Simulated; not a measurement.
# PrBi, a composed functional: a self-consistent calculation at fixed positions

Program: an electronic-structure code (development build), plane waves with its own PAW datasets. The cell matches entry 9008699 of the Crystallography Open Database, at 1.040 times its volume per atom.

## Input

Lengths are in Å, energies in eV and positions fractional. Keys for the starting density, mixing and convergence are left out.

```yaml
crystal:
  lattice:
    - [0.0, 3.266025, 3.266025]
    - [3.266025, 0.0, 3.266025]
    - [3.266025, 3.266025, 0.0]
  atoms:
    - { symbol: Pr, position: [0.0, 0.0, 0.0] }
    - { symbol: Bi, position: [0.5, 0.5, 0.5] }
kpoints:
  mp_grid: { grid: [5, 5, 5], shift: [0.0, 0.0, 0.0] }
magnetization:
  spin_polarized: false
scf:
  occupations: { method: fermi_dirac }
  lower_state_search: standard
hamiltonian:
  pseudopotentials: { kind: paw }
  xc: { exchange: r2scan, correlation: pbe }
basis:
  ecutwfc: 500
```

## Result

- Free energy: -19357.8051 eV per cell, -9678.9026 eV per atom (its zero depends on the PAW datasets)
- Energy extrapolated to zero smearing: -19357.6661 eV per cell
- Valence electrons: 28
- k-points at the start of the run: 10
- Spin: not polarised

Electrons near each atom are the smooth valence density's integral over a sphere (radii in Å: Pr 1.40, Bi 1.40). The spheres may overlap, only waves up to 11 Å⁻¹ are summed, and the values aren't ionic charges.

| Atom | Electrons |
|---|---|
| Pr 1 | 10.32 |
| Bi 2 | 13.07 |

Long-wave Fourier components of the smooth valence density, as its integral over the cell times exp(-iG·r), in electrons:

| h k l | d, Å | Re | Im |
|---|---|---|---|
| 0 0 1 | 3.771 | -2.60 | 0.00 |
| 0 1 0 | 3.771 | -2.60 | 0.00 |
| 1 0 0 | 3.771 | -2.60 | 0.00 |
| 1 1 1 | 3.771 | -2.60 | 0.00 |
| 0 1 1 | 3.266 | 14.9 | 0.00 |
| 1 0 1 | 3.266 | 14.9 | 0.00 |
| 1 1 0 | 3.266 | 14.9 | 0.00 |
| 0 1 -1 | 2.309 | 9.09 | 0.00 |
| 1 0 -1 | 2.309 | 9.09 | 0.00 |
| 1 1 2 | 2.309 | 9.09 | 0.00 |
| 1 2 1 | 2.309 | 9.09 | 0.00 |
| 1 -1 0 | 2.309 | 9.09 | 0.00 |
| 2 1 1 | 2.309 | 9.09 | 0.00 |
| 0 1 2 | 1.970 | -1.78 | 0.00 |

This state isn't known to be the ground state.
